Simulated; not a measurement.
# YSi2, r2SCAN: a self-consistent calculation at fixed positions

Program: an electronic-structure code (development build), plane waves with its own PAW datasets. The cell matches entry 4344493 of the Crystallography Open Database, at 0.974 times its volume per atom.

## Input

Lengths are in Å, energies in eV and positions fractional. Keys for the starting density, mixing and convergence are left out.

```yaml
crystal:
  lattice:
    - [3.796129, 0.0, 0.0]
    - [-1.898065, 3.287547, 0.0]
    - [0.0, 0.0, 4.103388]
  atoms:
    - { symbol: "Y", position: [0.0, 0.0, 0.0] }
    - { symbol: Si, position: [0.3333, 0.6667, 0.5] }
    - { symbol: Si, position: [0.6666, 0.3333, 0.5] }
kpoints:
  mp_grid: { grid: [6, 6, 5], shift: [0.0, 0.0, 0.5] }
magnetization:
  spin_polarized: false
scf:
  occupations: { method: cold, width: 0.061 }
  lower_state_search: "off"
hamiltonian:
  pseudopotentials: { kind: paw }
  xc: r2scan
basis:
  ecutwfc: 500
```

## Result

- Free energy: -5139.1439 eV per cell, -1713.0480 eV per atom (its zero depends on the PAW datasets)
- Energy extrapolated to zero smearing: -5139.1441 eV per cell
- Valence electrons: 19
- k-points at the start of the run: 39
- Spin: not polarised

Electrons near each atom are the smooth valence density's integral over a sphere (radii in Å: Y 1.40, Si 1.40). The spheres may overlap, only waves up to 11 Å⁻¹ are summed, and the values aren't ionic charges.

| Atom | Electrons |
|---|---|
| Y 1 | 9.02 |
| Si 2 | 4.05 |
| Si 3 | 4.05 |

Long-wave Fourier components of the smooth valence density, as its integral over the cell times exp(-iG·r), in electrons:

| h k l | d, Å | Re | Im |
|---|---|---|---|
| 0 0 1 | 4.103 | 2.96 | 0.00 |
| 0 1 0 | 3.288 | 4.40 | 0.00 |
| 1 -1 0 | 3.288 | 4.40 | 0.00 |
| 1 0 0 | 3.288 | 4.40 | 0.00 |
| 0 1 1 | 2.566 | 4.89 | 0.00 |
| 0 1 -1 | 2.566 | 4.89 | 0.00 |
| 1 0 1 | 2.566 | 4.89 | 0.00 |
| 1 0 -1 | 2.566 | 4.89 | 0.00 |
| 1 -1 1 | 2.566 | 4.89 | 0.00 |
| 1 -1 -1 | 2.566 | 4.89 | 0.00 |
| 0 0 2 | 2.052 | 3.08 | 0.00 |
| 1 1 0 | 1.898 | 2.38 | 0.00 |
| 1 -2 0 | 1.898 | 2.38 | 0.00 |
| 2 -1 0 | 1.898 | 2.38 | 0.00 |

This state isn't known to be the ground state.
